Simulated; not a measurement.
# ThCl6Cs2, a composed functional: a self-consistent calculation at fixed positions

Program: an electronic-structure code (development build), plane waves with its own PAW datasets. The cell matches entry 2310668 of the Crystallography Open Database, at 0.990 times its volume per atom.

## Input

Lengths are in Å, energies in eV and positions fractional. Keys for the starting density, mixing and convergence are left out.

```yaml
crystal:
  lattice:
    - [7.588258, 0.0, 0.0]
    - [-3.794129, 6.571627, 0.0]
    - [0.0, 0.0, 6.017586]
  atoms:
    - { symbol: Th, position: [0.0, 0.0, 0.0] }
    - { symbol: Cl, position: [0.178, 0.822, 0.256] }
    - { symbol: Cl, position: [0.178, 0.356, 0.256] }
    - { symbol: Cl, position: [0.644, 0.822, 0.256] }
    - { symbol: Cl, position: [0.822, 0.178, 0.744] }
    - { symbol: Cl, position: [0.356, 0.178, 0.744] }
    - { symbol: Cl, position: [0.822, 0.644, 0.744] }
    - { symbol: Cs, position: [0.3333, 0.6667, 0.75] }
    - { symbol: Cs, position: [0.6667, 0.3333, 0.25] }
kpoints:
  mp_grid: { grid: [2, 2, 2], shift: [0, 0, 0] }
magnetization:
  spin_polarized: false
scf:
  occupations: { method: fermi_dirac }
hamiltonian:
  pseudopotentials: { kind: paw }
  xc: { preset: r2scan0, exx: 0.062 }
basis:
  ecutwfc: 500
```

## Result

The hybrid ran on the mesh above. Its free energy and density were then corrected to a 3×3×3 mesh, by adding the change that an r2SCAN run showed between the two meshes.

- Free energy: -31138.5942 eV per cell, -3459.8438 eV per atom (its zero depends on the PAW datasets)
- Valence electrons: 72
- k-points at the start of the run: 6
- Spin: not polarised

Electrons near each atom are the smooth valence density's integral over a sphere (radii in Å: Th 1.40, Cl 1.28, Cs 1.40). The spheres may overlap, only waves up to 11 Å⁻¹ are summed, and the values aren't ionic charges.

| Atom | Electrons |
|---|---|
| Th 1 | 8.32 |
| Cl 2 | 6.22 |
| Cl 3 | 6.22 |
| Cl 4 | 6.22 |
| Cl 5 | 6.22 |
| Cl 6 | 6.22 |
| Cl 7 | 6.22 |
| Cs 8 | 6.68 |
| Cs 9 | 6.68 |

Long-wave Fourier components of the smooth valence density, as its integral over the cell times exp(-iG·r), in electrons:

| h k l | d, Å | Re | Im |
|---|---|---|---|
| 0 1 0 | 6.572 | 5.19 | 0.00 |
| 1 0 0 | 6.572 | 5.19 | 0.00 |
| 1 -1 0 | 6.572 | 5.19 | 0.00 |
| 0 0 1 | 6.018 | 7.09 | 0.00 |
| 0 1 1 | 4.438 | 7.92 | 0.00 |
| 0 1 -1 | 4.438 | 4.91 | 0.00 |
| 1 0 1 | 4.438 | 4.91 | 0.00 |
| 1 0 -1 | 4.438 | 7.92 | 0.00 |
| 1 -1 1 | 4.438 | 7.92 | 0.00 |
| 1 -1 -1 | 4.438 | 4.90 | 0.00 |
| 1 1 0 | 3.794 | 5.30 | 0.00 |
| 1 -2 0 | 3.794 | 5.30 | 0.00 |
| 2 -1 0 | 3.794 | 5.30 | 0.00 |
| 0 2 0 | 3.286 | -10.9 | 0.00 |

This state isn't known to be the ground state.
